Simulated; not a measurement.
# Ba3As4Li3, PBE: a self-consistent calculation at fixed positions

Program: an electronic-structure code (development build), plane waves with its own PAW datasets. The cell is a crystal's, with a point defect. It was generated, and needn't be a real material.

## Input

Lengths are in Å, energies in eV and positions fractional. Keys for the starting density, mixing and convergence are left out.

```yaml
crystal:
  lattice:
    - [0.148955, 7.625594, 0.042328]
    - [4.698525, 0.097665, 0.156014]
    - [2.164297, 3.815478, -8.001064]
  atoms:
    - { symbol: Ba, position: [0.010905, 0.006198, 0.002563] }
    - { symbol: Ba, position: [0.637511, 0.131684, 0.732573] }
    - { symbol: Ba, position: [0.377721, 0.863275, 0.257327] }
    - { symbol: As, position: [0.676532, 0.522042, 0.979176] }
    - { symbol: As, position: [0.316691, 0.511713, 0.013608] }
    - { symbol: As, position: [0.213942, 0.174625, 0.567941] }
    - { symbol: As, position: [0.785834, 0.798787, 0.418353] }
    - { symbol: Li, position: [0.62946, 0.318327, 0.359996] }
    - { symbol: Li, position: [0.006915, 0.331454, 0.372267] }
    - { symbol: Li, position: [0.369951, 0.679143, 0.644873] }
kpoints:
  mp_grid: { grid: [3, 4, 3], shift: [0.5, 0.0, 0.5] }
magnetization:
  spin_polarized: false
scf:
  occupations: { method: fermi_dirac }
  lower_state_search: "off"
hamiltonian:
  pseudopotentials: { kind: paw }
  xc: pbe
basis:
  ecutwfc: 420
```

## Result

- Free energy: -37895.4176 eV per cell, -3789.5418 eV per atom (its zero depends on the PAW datasets)
- Energy extrapolated to zero smearing: -37895.3390 eV per cell
- Valence electrons: 99
- k-points at the start of the run: 19
- Spin: not polarised

Electrons near each atom are the smooth valence density's integral over a sphere (radii in Å: Ba 1.40, As 1.40, Li 1.40). The spheres may overlap, only waves up to 11 Å⁻¹ are summed, and the values aren't ionic charges.

| Atom | Electrons |
|---|---|
| Ba 1 | 7.35 |
| Ba 2 | 7.37 |
| Ba 3 | 7.39 |
| As 4 | 13.95 |
| As 5 | 13.99 |
| As 6 | 13.89 |
| As 7 | 13.95 |
| Li 8 | 2.57 |
| Li 9 | 2.57 |
| Li 10 | 2.54 |

Long-wave Fourier components of the smooth valence density, as its integral over the cell times exp(-iG·r), in electrons:

| h k l | d, Å | Re | Im |
|---|---|---|---|
| 0 0 1 | 8.087 | 4.52 | -2.52 |
| 1 0 0 | 6.918 | -9.49 | -0.38 |
| 1 0 1 | 6.869 | -7.19 | -2.63 |
| 0 1 0 | 4.583 | -4.38 | 1.42 |
| 0 1 1 | 4.427 | -11.3 | 4.45 |
| 1 0 -1 | 4.420 | -11.4 | 1.26 |
| 1 0 2 | 4.382 | -19.0 | -0.62 |
| 1 1 1 | 4.066 | 28.0 | 3.66 |
| 0 0 2 | 4.043 | 31.0 | 3.57 |
| 1 -1 0 | 3.924 | 26.2 | 1.76 |
| 2 0 1 | 3.810 | 20.3 | -2.51 |
| 1 1 0 | 3.725 | -1.30 | -4.54 |
| 0 1 -1 | 3.657 | -36.2 | 2.78 |
| 1 -1 1 | 3.601 | -0.45 | 1.81 |

This state isn't known to be the ground state.
